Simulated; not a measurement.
# GeBi2, r2SCAN: a self-consistent calculation at fixed positions

Program: an electronic-structure code (development build), plane waves with its own PAW datasets. The cell is a known structure type with other elements put in, then strained and with its atoms displaced. It was generated, and needn't be a real material.

## Input

Lengths are in Å, energies in eV and positions fractional. Keys for the starting density, mixing and convergence are left out.

```yaml
crystal:
  lattice:
    - [2.564713, 4.431816, -0.003172]
    - [-2.570577, 4.435202, -0.001687]
    - [-0.001044, -0.001973, 3.598197]
  atoms:
    - { symbol: Ge, position: [0.993603, 0.991729, 0.006984] }
    - { symbol: Bi, position: [0.343145, 0.323848, 0.498187] }
    - { symbol: Bi, position: [0.660485, 0.665037, 0.514867] }
kpoints:
  mp_grid: { grid: [4, 4, 5], shift: [0.5, 0.5, 0.5] }
magnetization:
  spin_polarized: false
scf:
  occupations: { method: fermi_dirac }
  lower_state_search: "off"
hamiltonian:
  pseudopotentials: { kind: paw }
  xc: r2scan
basis:
  ecutwfc: 500
```

## Result

- Free energy: -29123.1423 eV per cell, -9707.7141 eV per atom (its zero depends on the PAW datasets)
- Energy extrapolated to zero smearing: -29123.1116 eV per cell
- Valence electrons: 44
- k-points at the start of the run: 40
- Spin: not polarised

Electrons near each atom are the smooth valence density's integral over a sphere (radii in Å: Ge 1.40, Bi 1.40). The spheres may overlap, only waves up to 11 Å⁻¹ are summed, and the values aren't ionic charges.

| Atom | Electrons |
|---|---|
| Ge 1 | 12.48 |
| Bi 2 | 12.83 |
| Bi 3 | 12.83 |

Long-wave Fourier components of the smooth valence density, as its integral over the cell times exp(-iG·r), in electrons:

| h k l | d, Å | Re | Im |
|---|---|---|---|
| 0 1 0 | 4.446 | 1.10 | 0.23 |
| 1 0 0 | 4.441 | -0.28 | 0.60 |
| 1 1 0 | 4.434 | 1.08 | 0.82 |
| 0 0 1 | 3.598 | -8.10 | 0.30 |
| 1 0 -1 | 2.797 | 17.7 | 1.02 |
| 0 1 -1 | 2.797 | 16.7 | 1.46 |
| 0 1 1 | 2.797 | 15.5 | 0.04 |
| 1 1 -1 | 2.795 | 15.4 | 1.65 |
| 1 0 1 | 2.794 | 16.4 | -0.41 |
| 1 1 1 | 2.792 | 16.8 | 0.31 |
| 1 -1 0 | 2.568 | 21.7 | -0.71 |
| 1 2 0 | 2.563 | 21.6 | 2.01 |
| 2 1 0 | 2.560 | 21.6 | 1.30 |
| 0 2 0 | 2.223 | 2.20 | 0.42 |

This state isn't known to be the ground state.
